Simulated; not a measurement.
# Bi2IAuO4, r2SCAN: a self-consistent calculation at fixed positions

Program: an electronic-structure code (development build), plane waves with its own PAW datasets. The cell is a known structure type with other elements put in, at an estimated volume. It was generated, and needn't be a real material.

## Input

Lengths are in Å, energies in eV and positions fractional. Keys for the starting density, mixing and convergence are left out.

```yaml
crystal:
  lattice:
    - [3.800436, 0.0, 0.0]
    - [0.0, 3.800436, 0.0]
    - [0.0, 0.0, 9.303815]
  atoms:
    - { symbol: Bi, position: [0.5, 0.5, 0.7409] }
    - { symbol: Bi, position: [0.5, 0.5, 0.2591] }
    - { symbol: I, position: [0.0, 0.0, 0.5] }
    - { symbol: Au, position: [0.0, 0.0, 0.0] }
    - { symbol: O, position: [0.5, 0.0, 0.857] }
    - { symbol: O, position: [0.0, 0.5, 0.857] }
    - { symbol: O, position: [0.5, 0.0, 0.143] }
    - { symbol: O, position: [0.0, 0.5, 0.143] }
kpoints:
  mp_grid: { grid: [5, 5, 2], shift: [0.0, 0.0, 0.5] }
magnetization:
  spin_polarized: false
scf:
  occupations: { method: fermi_dirac }
  lower_state_search: "off"
hamiltonian:
  pseudopotentials: { kind: paw }
  xc: r2scan
basis:
  ecutwfc: 500
```

## Result

- Free energy: -47781.9905 eV per cell, -5972.7488 eV per atom (its zero depends on the PAW datasets)
- Energy extrapolated to zero smearing: -47781.9179 eV per cell
- Valence electrons: 90
- k-points at the start of the run: 6
- Spin: not polarised

Electrons near each atom are the smooth valence density's integral over a sphere (radii in Å: Bi 1.40, I 1.40, Au 1.40, O 0.95). The spheres may overlap, only waves up to 11 Å⁻¹ are summed, and the values aren't ionic charges.

| Atom | Electrons |
|---|---|
| Bi 1 | 12.84 |
| Bi 2 | 12.84 |
| I 3 | 15.19 |
| Au 4 | 17.63 |
| O 5 | 5.66 |
| O 6 | 5.66 |
| O 7 | 5.66 |
| O 8 | 5.66 |

Long-wave Fourier components of the smooth valence density, as its integral over the cell times exp(-iG·r), in electrons:

| h k l | d, Å | Re | Im |
|---|---|---|---|
| 0 0 1 | 9.304 | 14.9 | 0.00 |
| 0 0 2 | 4.652 | 2.09 | 0.00 |
| 0 1 0 | 3.800 | 6.59 | 0.00 |
| 1 0 0 | 3.800 | 6.59 | 0.00 |
| 0 1 1 | 3.518 | 2.80 | 0.00 |
| 0 1 -1 | 3.518 | 2.80 | 0.00 |
| 1 0 1 | 3.518 | 2.80 | 0.00 |
| 1 0 -1 | 3.518 | 2.80 | 0.00 |
| 0 0 3 | 3.101 | -12.0 | 0.00 |
| 0 1 2 | 2.943 | 36.7 | 0.00 |
| 0 1 -2 | 2.943 | 36.7 | 0.00 |
| 1 0 2 | 2.943 | 36.7 | 0.00 |
| 1 0 -2 | 2.943 | 36.7 | 0.00 |
| 1 1 0 | 2.687 | 16.9 | 0.00 |

This state isn't known to be the ground state.
